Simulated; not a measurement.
# ScCo2Si2, PBE: a self-consistent calculation at fixed positions

Program: an electronic-structure code (development build), plane waves with its own PAW datasets. The cell is a known structure type with other elements put in, at an estimated volume. It was generated, and needn't be a real material.

## Input

Lengths are in Å, energies in eV and positions fractional. Keys for the starting density, mixing and convergence are left out.

```yaml
crystal:
  lattice:
    - [0.0, 3.776204, 0.0]
    - [3.776204, 0.0, 0.0]
    - [1.888102, 1.888102, -4.821765]
  atoms:
    - { symbol: Sc, position: [0.0, 0.0, 0.0] }
    - { symbol: Co, position: [0.75, 0.25, 0.5] }
    - { symbol: Co, position: [0.25, 0.75, 0.5] }
    - { symbol: Si, position: [0.375, 0.375, 0.25] }
    - { symbol: Si, position: [0.625, 0.625, 0.75] }
kpoints:
  mp_grid: { grid: [5, 5, 4], shift: [0.0, 0.0, 0.0] }
magnetization:
  spin_polarized: false
scf:
  occupations: { method: gaussian, width: 0.0691 }
  lower_state_search: "off"
hamiltonian:
  pseudopotentials: { kind: paw }
  xc: pbe
basis:
  ecutwfc: 420
```

## Result

- Free energy: -13663.6677 eV per cell, -2732.7335 eV per atom (its zero depends on the PAW datasets)
- Energy extrapolated to zero smearing: -13663.6636 eV per cell
- Valence electrons: 53
- k-points at the start of the run: 33
- Spin: not polarised

Electrons near each atom are the smooth valence density's integral over a sphere (radii in Å: Sc 1.40, Co 1.39, Si 1.40). The spheres may overlap, only waves up to 11 Å⁻¹ are summed, and the values aren't ionic charges.

| Atom | Electrons |
|---|---|
| Sc 1 | 9.57 |
| Co 2 | 17.30 |
| Co 3 | 17.30 |
| Si 4 | 4.02 |
| Si 5 | 4.02 |

Long-wave Fourier components of the smooth valence density, as its integral over the cell times exp(-iG·r), in electrons:

| h k l | d, Å | Re | Im |
|---|---|---|---|
| 0 0 1 | 4.822 | -21.5 | 0.00 |
| 0 1 0 | 3.516 | 4.88 | 0.00 |
| 0 1 1 | 3.516 | 4.88 | 0.00 |
| 1 0 0 | 3.516 | 4.88 | 0.00 |
| 1 0 1 | 3.516 | 4.88 | 0.00 |
| 1 1 1 | 2.670 | -16.6 | 0.00 |
| 1 -1 0 | 2.670 | -16.6 | 0.00 |
| 0 1 2 | 2.448 | 5.89 | 0.00 |
| 0 1 -1 | 2.448 | 5.89 | 0.00 |
| 1 0 2 | 2.448 | 5.89 | 0.00 |
| 1 0 -1 | 2.448 | 5.89 | 0.00 |
| 0 0 2 | 2.411 | 26.2 | 0.00 |
| 1 1 0 | 2.336 | 26.5 | 0.00 |
| 1 1 2 | 2.336 | 26.4 | 0.00 |

This state isn't known to be the ground state.
